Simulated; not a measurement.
# Li3LuH4Ru, r2SCAN: a self-consistent calculation at fixed positions

Program: an electronic-structure code (development build), plane waves with its own PAW datasets. The cell is a crystal's, with a point defect. It was generated, and needn't be a real material.

## Input

Lengths are in Å, energies in eV and positions fractional. Keys for the starting density, mixing and convergence are left out.

```yaml
crystal:
  lattice:
    - [0.015675, 0.016117, 4.347803]
    - [3.368581, -3.376494, 2.173561]
    - [3.313067, 3.336655, -2.149406]
  atoms:
    - { symbol: Li, position: [0.202038, 0.238591, 0.608424] }
    - { symbol: Li, position: [0.394954, 0.346933, 0.153709] }
    - { symbol: Li, position: [0.805901, 0.792789, 0.375877] }
    - { symbol: Lu, position: [0.603894, 0.608941, 0.829751] }
    - { symbol: H, position: [0.338778, 0.751848, 0.361478] }
    - { symbol: H, position: [0.055708, 0.616728, 0.751602] }
    - { symbol: H, position: [0.706183, 0.208088, 0.611398] }
    - { symbol: H, position: [0.982625, 0.32315, 0.236964] }
    - { symbol: Ru, position: [0.996869, 0.016705, 0.00537] }
kpoints:
  mp_grid: { grid: [5, 4, 4], shift: [0.5, 0.0, 0.0] }
magnetization:
  spin_polarized: false
scf:
  occupations: { method: cold, width: 0.0311 }
  lower_state_search: "off"
hamiltonian:
  pseudopotentials: { kind: paw }
  xc: r2scan
total_charge: 1
basis:
  ecutwfc: 500
```

## Result

- Free energy: -21323.9496 eV per cell, -2369.3277 eV per atom (its zero depends on the PAW datasets)
- Energy extrapolated to zero smearing: -21323.9497 eV per cell
- Valence electrons: 53
- k-points at the start of the run: 42
- Spin: not polarised

Electrons near each atom are the smooth valence density's integral over a sphere (radii in Å: Li 1.40, Lu 1.40, H 0.66, Ru 1.40). The spheres may overlap, only waves up to 11 Å⁻¹ are summed, and the values aren't ionic charges.

| Atom | Electrons |
|---|---|
| Li 1 | 2.78 |
| Li 2 | 2.70 |
| Li 3 | 2.68 |
| Lu 4 | 22.77 |
| H 5 | 0.61 |
| H 6 | 0.66 |
| H 7 | 0.62 |
| H 8 | 0.67 |
| Ru 9 | 14.88 |

Long-wave Fourier components of the smooth valence density, as its integral over the cell times exp(-iG·r), in electrons:

| h k l | d, Å | Re | Im |
|---|---|---|---|
| 0 1 0 | 4.770 | -4.48 | 9.62 |
| 0 0 1 | 4.713 | 19.8 | 15.7 |
| 1 0 0 | 3.664 | -3.27 | 10.4 |
| 1 1 0 | 3.656 | 12.5 | -17.0 |
| 1 1 -1 | 3.639 | -2.23 | -12.3 |
| 1 0 -1 | 3.632 | 11.7 | 17.2 |
| 0 1 -1 | 3.364 | 11.6 | 15.9 |
| 0 1 1 | 3.341 | -6.44 | -8.55 |
| 1 -1 0 | 2.484 | 25.8 | 1.81 |
| 1 2 0 | 2.477 | 13.7 | 11.6 |
| 1 2 -1 | 2.476 | 25.2 | -1.00 |
| 1 0 1 | 2.475 | -6.48 | -5.68 |
| 1 -1 -1 | 2.469 | 14.2 | -10.7 |
| 1 1 1 | 2.468 | 24.6 | -4.36 |

This state isn't known to be the ground state.
